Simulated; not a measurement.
# CeIr2Ge2, LDA: a self-consistent calculation at fixed positions

Program: an electronic-structure code (development build), plane waves with its own PAW datasets. The cell is a known structure type with other elements put in, then strained and with its atoms displaced. It was generated, and needn't be a real material.

## Input

Lengths are in Å, energies in eV and positions fractional. Keys for the starting density, mixing and convergence are left out.

```yaml
crystal:
  lattice:
    - [0.040628, 4.105163, 0.091832]
    - [4.087618, 0.040628, 0.071664]
    - [1.977345, 1.961697, -4.910829]
  atoms:
    - { symbol: Ce, position: [0.009399, 0.999186, 0.982316] }
    - { symbol: Ir, position: [0.736502, 0.252007, 0.50763] }
    - { symbol: Ir, position: [0.267103, 0.769566, 0.477365] }
    - { symbol: Ge, position: [0.383148, 0.353139, 0.240699] }
    - { symbol: Ge, position: [0.619645, 0.63258, 0.759004] }
kpoints:
  mp_grid: { grid: [5, 5, 4], shift: [0.5, 0.0, 0.5] }
magnetization:
  spin_polarized: false
scf:
  occupations: { method: fermi_dirac }
  lower_state_search: "off"
hamiltonian:
  pseudopotentials: { kind: paw }
  xc: lda
basis:
  ecutwfc: 420
```

## Result

- Free energy: -38159.1584 eV per cell, -7631.8317 eV per atom (its zero depends on the PAW datasets)
- Energy extrapolated to zero smearing: -38159.0627 eV per cell
- Valence electrons: 74
- k-points at the start of the run: 50
- Spin: not polarised

Electrons near each atom are the smooth valence density's integral over a sphere (radii in Å: Ce 1.40, Ir 1.40, Ge 1.40). The spheres may overlap, only waves up to 11 Å⁻¹ are summed, and the values aren't ionic charges.

| Atom | Electrons |
|---|---|
| Ce 1 | 9.47 |
| Ir 2 | 16.30 |
| Ir 3 | 16.32 |
| Ge 4 | 13.84 |
| Ge 5 | 13.72 |

Long-wave Fourier components of the smooth valence density, as its integral over the cell times exp(-iG·r), in electrons:

| h k l | d, Å | Re | Im |
|---|---|---|---|
| 0 0 1 | 4.987 | -18.0 | -0.38 |
| 1 0 0 | 3.854 | -12.0 | -0.21 |
| 0 1 0 | 3.827 | -6.12 | -0.67 |
| 1 0 1 | 3.736 | -9.22 | 0.45 |
| 0 1 1 | 3.736 | -10.2 | -0.08 |
| 1 1 1 | 2.922 | 3.85 | 1.59 |
| 1 -1 0 | 2.868 | 3.80 | -2.37 |
| 1 0 -1 | 2.640 | 18.2 | -0.90 |
| 0 1 -1 | 2.623 | 13.9 | 0.51 |
| 1 1 0 | 2.585 | 19.1 | -1.54 |
| 0 1 2 | 2.536 | 10.4 | 1.12 |
| 1 0 2 | 2.529 | 16.1 | 0.57 |
| 1 -1 -1 | 2.493 | 22.2 | -0.55 |
| 0 0 2 | 2.493 | 1.37 | 2.13 |

This state isn't known to be the ground state.
